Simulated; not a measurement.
# S4TlAl2, r2SCAN: a self-consistent calculation at fixed positions

Program: an electronic-structure code (development build), plane waves with its own PAW datasets. The cell is disordered. It was generated, and needn't be a real material.

## Input

Lengths are in Å, energies in eV and positions fractional. Keys for the starting density, mixing and convergence are left out.

```yaml
crystal:
  lattice:
    - [5.727398, -0.308255, -1.113704]
    - [-0.132999, 5.567995, -0.361647]
    - [-0.410823, 1.134795, 5.32754]
  atoms:
    - { symbol: S, position: [0.930432, 0.847804, 0.494786] }
    - { symbol: S, position: [0.02675, 0.772726, 0.048528] }
    - { symbol: S, position: [0.624001, 0.542006, 0.187195] }
    - { symbol: S, position: [0.900734, 0.247472, 0.027422] }
    - { symbol: Tl, position: [0.076593, 0.344906, 0.564896] }
    - { symbol: Al, position: [0.530915, 0.654507, 0.644212] }
    - { symbol: Al, position: [0.450541, 0.01331, 0.962631] }
kpoints:
  mp_grid: { grid: [3, 3, 4], shift: [0.0, 0.0, 0.5] }
magnetization:
  spin_polarized: false
scf:
  occupations: { method: cold, width: 0.1052 }
  lower_state_search: "off"
hamiltonian:
  pseudopotentials: { kind: paw }
  xc: r2scan
basis:
  ecutwfc: 500
```

## Result

- Free energy: -16159.2012 eV per cell, -2308.4573 eV per atom (its zero depends on the PAW datasets)
- Energy extrapolated to zero smearing: -16159.2017 eV per cell
- Valence electrons: 43
- k-points at the start of the run: 18
- Spin: not polarised

Electrons near each atom are the smooth valence density's integral over a sphere (radii in Å: S 1.32, Tl 1.40, Al 1.40). The spheres may overlap, only waves up to 11 Å⁻¹ are summed, and the values aren't ionic charges.

| Atom | Electrons |
|---|---|
| S 1 | 5.07 |
| S 2 | 4.98 |
| S 3 | 5.11 |
| S 4 | 5.03 |
| Tl 5 | 11.20 |
| Al 6 | 1.57 |
| Al 7 | 1.55 |

Long-wave Fourier components of the smooth valence density, as its integral over the cell times exp(-iG·r), in electrons:

| h k l | d, Å | Re | Im |
|---|---|---|---|
| 1 0 0 | 5.623 | 15.4 | 2.17 |
| 0 1 0 | 5.520 | -6.22 | -2.36 |
| 0 0 1 | 5.211 | -2.80 | -0.77 |
| 1 0 -1 | 4.455 | -10.4 | 1.69 |
| 0 1 1 | 4.071 | 6.64 | 4.30 |
| 1 -1 0 | 3.990 | 3.10 | 4.82 |
| 1 1 0 | 3.890 | -2.34 | -4.14 |
| 1 -1 -1 | 3.720 | 1.75 | -5.00 |
| 0 1 -1 | 3.559 | -0.92 | 2.31 |
| 1 0 1 | 3.400 | -1.25 | 6.55 |
| 1 1 -1 | 3.259 | 8.08 | 4.50 |
| 1 1 1 | 2.993 | 7.45 | -4.23 |
| 2 0 0 | 2.812 | 8.30 | -4.38 |
| 1 -1 1 | 2.806 | -6.34 | -7.61 |

This state isn't known to be the ground state.
